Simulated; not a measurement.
# Mn2Br4, r2SCAN +U: a self-consistent calculation at fixed positions

Program: an electronic-structure code (development build), plane waves with its own PAW datasets. The cell is a slab in vacuum. It was generated, and needn't be a real material.

## Input

Lengths are in Å, energies in eV and positions fractional. Keys for the starting density, mixing and convergence are left out.

```yaml
crystal:
  lattice:
    - [6.793316, 0.0, 0.0]
    - [0.453729, 6.054257, 0.0]
    - [0.0, 0.0, 19.09948144]
  atoms:
    - { symbol: Mn, position: [0.737188, 0.976489, 0.44963862] }
    - { symbol: Mn, position: [0.25158, 0.999036, 0.54637271] }
    - { symbol: Br, position: [0.40624, 0.22833, 0.44878651] }
    - { symbol: Br, position: [0.910478, 0.263181, 0.54904117] }
    - { symbol: Br, position: [0.075033, 0.76502, 0.44503826] }
    - { symbol: Br, position: [0.604755, 0.755437, 0.55496174] }
kpoints:
  mp_grid: { grid: [3, 3, 1], shift: [0.0, 0.5, 0.0] }
magnetization:
  spin_polarized: false
scf:
  occupations: { method: gaussian, width: 0.0138 }
  lower_state_search: "off"
hamiltonian:
  pseudopotentials: { kind: paw }
  xc: r2scan
  hubbard:
    projectors: all-electron-ortho-atomic
    sites: [{ species: Mn, l: d, u: 6.09, j: 0.82 }]
efield:
  axis: 3
  dipole_correction: true
basis:
  ecutwfc: 500
```

## Result

- Free energy: -18970.8894 eV per cell, -3161.8149 eV per atom (its zero depends on the PAW datasets)
- Energy extrapolated to zero smearing: -18970.8894 eV per cell
- Valence electrons: 58
- k-points at the start of the run: 5
- Spin: not polarised

Electrons near each atom are the smooth valence density's integral over a sphere (radii in Å: Mn 1.40, Br 1.40). The spheres may overlap, only waves up to 11 Å⁻¹ are summed, and the values aren't ionic charges.

| Atom | Electrons |
|---|---|
| Mn 1 | 13.81 |
| Mn 2 | 13.75 |
| Br 3 | 6.06 |
| Br 4 | 6.02 |
| Br 5 | 6.05 |
| Br 6 | 6.03 |

Eigenvalues of the Hubbard occupation matrices (for one spin):

- Mn 1 3d: 0.04 0.10 0.66 0.99 1.00
- Mn 2 3d: 0.04 0.07 0.68 0.99 1.00

Long-wave Fourier components of the smooth valence density, as its integral over the cell times exp(-iG·r), in electrons:

| h k l | d, Å | Re | Im |
|---|---|---|---|
| 0 0 1 | 19.099 | -54.2 | -0.43 |
| 0 0 2 | 9.550 | 43.8 | 0.72 |
| 1 0 0 | 6.774 | -0.49 | 0.77 |
| 1 0 1 | 6.385 | 4.18 | -0.62 |
| 1 0 -1 | 6.385 | -3.24 | -0.63 |
| 0 0 3 | 6.367 | -29.4 | -0.77 |
| 0 1 0 | 6.054 | 27.4 | 2.00 |
| 0 1 1 | 5.771 | -25.4 | -2.55 |
| 0 1 -1 | 5.771 | -26.4 | -1.02 |
| 1 0 2 | 5.525 | -7.73 | 0.13 |
| 1 0 -2 | 5.525 | 6.94 | 0.32 |
| 0 1 2 | 5.113 | 20.7 | 2.53 |
| 0 1 -2 | 5.113 | 22.7 | -0.13 |
| 0 0 4 | 4.775 | 14.0 | 0.56 |

A later search on this cell and these settings reached a state 12 meV per atom lower, so the state above isn't the ground state.
